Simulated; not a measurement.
# CsHgF3, r2SCAN: a self-consistent calculation at fixed positions

Program: an electronic-structure code (development build), plane waves with its own PAW datasets. The cell matches entry 1527533 of the Crystallography Open Database, at 0.999 times its volume per atom.

## Input

Lengths are in Å, energies in eV and positions fractional. Keys for the starting density, mixing and convergence are left out.

```yaml
crystal:
  lattice:
    - [4.56793494, 0.0, 0.0]
    - [0.0, 4.56793494, 0.0]
    - [0.0, 0.0, 4.56793494]
  atoms:
    - { symbol: Cs, position: [0.0, 0.0, 0.0] }
    - { symbol: Hg, position: [0.5, 0.5, 0.5] }
    - { symbol: F, position: [0.0, 0.5, 0.5] }
    - { symbol: F, position: [0.5, 0.0, 0.5] }
    - { symbol: F, position: [0.5, 0.5, 0.0] }
kpoints:
  mp_grid: { grid: [4, 4, 4], shift: [0.5, 0.5, 0.5] }
magnetization:
  spin_polarized: false
scf:
  occupations: { method: fermi_dirac }
  lower_state_search: "off"
hamiltonian:
  pseudopotentials: { kind: paw }
  xc: r2scan
basis:
  ecutwfc: 500
```

## Result

- Free energy: -21945.3245 eV per cell, -4389.0649 eV per atom (its zero depends on the PAW datasets)
- Energy extrapolated to zero smearing: -21945.3245 eV per cell
- Valence electrons: 50
- k-points at the start of the run: 4
- Spin: not polarised

Electrons near each atom are the smooth valence density's integral over a sphere (radii in Å: Cs 1.40, Hg 1.40, F 0.96). The spheres may overlap, only waves up to 11 Å⁻¹ are summed, and the values aren't ionic charges.

| Atom | Electrons |
|---|---|
| Cs 1 | 6.69 |
| Hg 2 | 18.38 |
| F 3 | 6.69 |
| F 4 | 6.69 |
| F 5 | 6.69 |

Long-wave Fourier components of the smooth valence density, as its integral over the cell times exp(-iG·r), in electrons:

| h k l | d, Å | Re | Im |
|---|---|---|---|
| 0 0 1 | 4.568 | -16.9 | 0.00 |
| 0 1 0 | 4.568 | -16.9 | 0.00 |
| 1 0 0 | 4.568 | -16.9 | 0.00 |
| 0 1 1 | 3.230 | 10.9 | 0.00 |
| 0 1 -1 | 3.230 | 10.9 | 0.00 |
| 1 0 1 | 3.230 | 10.9 | 0.00 |
| 1 0 -1 | 3.230 | 10.9 | 0.00 |
| 1 1 0 | 3.230 | 10.9 | 0.00 |
| 1 -1 0 | 3.230 | 10.9 | 0.00 |
| 1 1 1 | 2.637 | 6.34 | 0.00 |
| 1 1 -1 | 2.637 | 6.34 | 0.00 |
| 1 -1 1 | 2.637 | 6.34 | 0.00 |
| 1 -1 -1 | 2.637 | 6.34 | 0.00 |
| 0 0 2 | 2.284 | 24.5 | 0.00 |

This state isn't known to be the ground state.
